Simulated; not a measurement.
# Pb12, PBE: a self-consistent calculation at fixed positions

Program: an electronic-structure code (development build), plane waves with its own PAW datasets. The cell is a slab in vacuum. It was generated, and needn't be a real material.

## Input

Lengths are in Å, energies in eV and positions fractional. Keys for the starting density, mixing and convergence are left out.

```yaml
crystal:
  lattice:
    - [3.384126, 0.0, 0.0]
    - [-1.697978, -2.901272, 0.0]
    - [0.0, 0.0, 40.391018]
  atoms:
    - { symbol: Pb, position: [0.676163, 0.276218, 0.103082] }
    - { symbol: Pb, position: [0.715854, 0.311486, 0.23663] }
    - { symbol: Pb, position: [0.641315, 0.267709, 0.370175] }
    - { symbol: Pb, position: [0.710479, 0.309705, 0.500284] }
    - { symbol: Pb, position: [0.700283, 0.328456, 0.63277] }
    - { symbol: Pb, position: [0.754666, 0.348405, 0.774197] }
    - { symbol: Pb, position: [0.377211, 0.703186, 0.034207] }
    - { symbol: Pb, position: [0.395427, 0.654608, 0.165436] }
    - { symbol: Pb, position: [0.297903, 0.592788, 0.306312] }
    - { symbol: Pb, position: [0.359489, 0.661478, 0.435061] }
    - { symbol: Pb, position: [0.305321, 0.563428, 0.566009] }
    - { symbol: Pb, position: [0.30323, 0.558138, 0.698832] }
kpoints:
  mp_grid: { grid: [6, 6, 1], shift: [0.5, 0.5, 0.0] }
magnetization:
  spin_polarized: false
scf:
  occupations: { method: fermi_dirac }
  lower_state_search: "off"
hamiltonian:
  pseudopotentials: { kind: paw }
  xc: pbe
basis:
  ecutwfc: 420
```

## Result

- Free energy: -142874.5848 eV per cell, -11906.2154 eV per atom (its zero depends on the PAW datasets)
- Energy extrapolated to zero smearing: -142874.4755 eV per cell
- Valence electrons: 168
- k-points at the start of the run: 18
- Spin: not polarised

Electrons near each atom are the smooth valence density's integral over a sphere (radii in Å: Pb 1.40). The spheres may overlap, only waves up to 11 Å⁻¹ are summed, and the values aren't ionic charges.

| Atom | Electrons |
|---|---|
| Pb 1 | 12.09 |
| Pb 2 | 12.02 |
| Pb 3 | 12.09 |
| Pb 4 | 12.08 |
| Pb 5 | 12.07 |
| Pb 6 | 11.96 |
| Pb 7 | 11.99 |
| Pb 8 | 12.07 |
| Pb 9 | 12.06 |
| Pb 10 | 12.08 |
| Pb 11 | 12.07 |
| Pb 12 | 12.03 |

Long-wave Fourier components of the smooth valence density, as its integral over the cell times exp(-iG·r), in electrons:

| h k l | d, Å | Re | Im |
|---|---|---|---|
| 0 0 1 | 40.391 | -32.6 | -23.1 |
| 0 0 2 | 20.195 | -8.31 | -28.6 |
| 0 0 3 | 13.464 | 4.74 | -21.6 |
| 0 0 4 | 10.098 | 4.61 | -8.29 |
| 0 0 5 | 8.078 | 1.32 | 0.20 |
| 0 0 6 | 6.732 | -2.03 | -0.26 |
| 0 0 7 | 5.770 | -4.74 | -6.74 |
| 0 0 8 | 5.049 | 1.22 | -12.8 |
| 0 0 9 | 4.488 | 8.92 | -10.5 |
| 0 0 10 | 4.039 | 1.68 | -1.65 |
| 0 0 11 | 3.672 | -11.1 | 1.49 |
| 0 0 12 | 3.366 | -8.48 | -9.77 |
| 0 0 13 | 3.107 | 8.61 | -25.1 |
| 1 -1 0 | 2.926 | -42.5 | 15.0 |

This state isn't known to be the ground state.
